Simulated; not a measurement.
# Te6B6, PBE: a self-consistent calculation at fixed positions

Program: an electronic-structure code (development build), plane waves with its own PAW datasets. The cell is a known structure type with other elements put in, then strained and with its atoms displaced. It was generated, and needn't be a real material.

## Input

Lengths are in Å, energies in eV and positions fractional. Keys for the starting density, mixing and convergence are left out.

```yaml
crystal:
  lattice:
    - [-0.001288, 3.801485, -0.006395]
    - [8.155571, -1.903492, 0.031333]
    - [-2.476738, 0.01671, -9.401419]
  atoms:
    - { symbol: Te, position: [0.451468, 0.911927, 0.171018] }
    - { symbol: Te, position: [0.532148, 0.07104, 0.824608] }
    - { symbol: Te, position: [0.183704, 0.315969, 0.563725] }
    - { symbol: Te, position: [0.837675, 0.680999, 0.464115] }
    - { symbol: B, position: [0.741106, 0.523434, 0.192726] }
    - { symbol: B, position: [0.235454, 0.486381, 0.811399] }
    - { symbol: B, position: [0.45173, 0.860542, 0.400112] }
    - { symbol: B, position: [0.516791, 0.129625, 0.592352] }
    - { symbol: Te, position: [0.18923, 0.328254, 0.194553] }
    - { symbol: Te, position: [0.807209, 0.660048, 0.814719] }
    - { symbol: B, position: [0.855109, 0.714074, 0.07449] }
    - { symbol: B, position: [0.145695, 0.26636, 0.907656] }
kpoints:
  mp_grid: { grid: [5, 3, 2], shift: [0.5, 0.0, 0.0] }
magnetization:
  spin_polarized: false
scf:
  occupations: { method: fermi_dirac }
  lower_state_search: "off"
hamiltonian:
  pseudopotentials: { kind: paw }
  xc: pbe
basis:
  ecutwfc: 420
```

## Result

- Free energy: -42805.8915 eV per cell, -3567.1576 eV per atom (its zero depends on the PAW datasets)
- Energy extrapolated to zero smearing: -42805.8879 eV per cell
- Valence electrons: 114
- k-points at the start of the run: 16
- Spin: not polarised

Electrons near each atom are the smooth valence density's integral over a sphere (radii in Å: Te 1.40, B 1.15). The spheres may overlap, only waves up to 11 Å⁻¹ are summed, and the values aren't ionic charges.

| Atom | Electrons |
|---|---|
| Te 1 | 14.05 |
| Te 2 | 14.05 |
| Te 3 | 14.08 |
| Te 4 | 14.00 |
| B 5 | 2.29 |
| B 6 | 2.44 |
| B 7 | 2.24 |
| B 8 | 2.32 |
| Te 9 | 14.01 |
| Te 10 | 14.10 |
| B 11 | 2.32 |
| B 12 | 2.25 |

Long-wave Fourier components of the smooth valence density, as its integral over the cell times exp(-iG·r), in electrons:

| h k l | d, Å | Re | Im |
|---|---|---|---|
| 0 0 1 | 9.393 | -1.25 | 2.45 |
| 0 1 0 | 7.879 | -3.75 | 0.90 |
| 0 1 -1 | 6.989 | 9.32 | 1.38 |
| 0 1 1 | 5.390 | 13.3 | 0.11 |
| 0 0 2 | 4.696 | -11.8 | -2.49 |
| 0 1 -2 | 4.588 | 9.13 | 2.74 |
| 0 2 -1 | 4.022 | -16.3 | -1.64 |
| 0 2 0 | 3.939 | -14.2 | -0.41 |
| 1 0 0 | 3.696 | -4.25 | -2.05 |
| 1 -1 0 | 3.695 | 5.74 | -1.60 |
| 0 1 2 | 3.642 | -21.8 | 3.16 |
| 1 -1 1 | 3.516 | -0.96 | 1.73 |
| 1 0 -1 | 3.508 | 1.66 | 0.31 |
| 0 2 -2 | 3.495 | -45.6 | -6.24 |

This state isn't known to be the ground state.
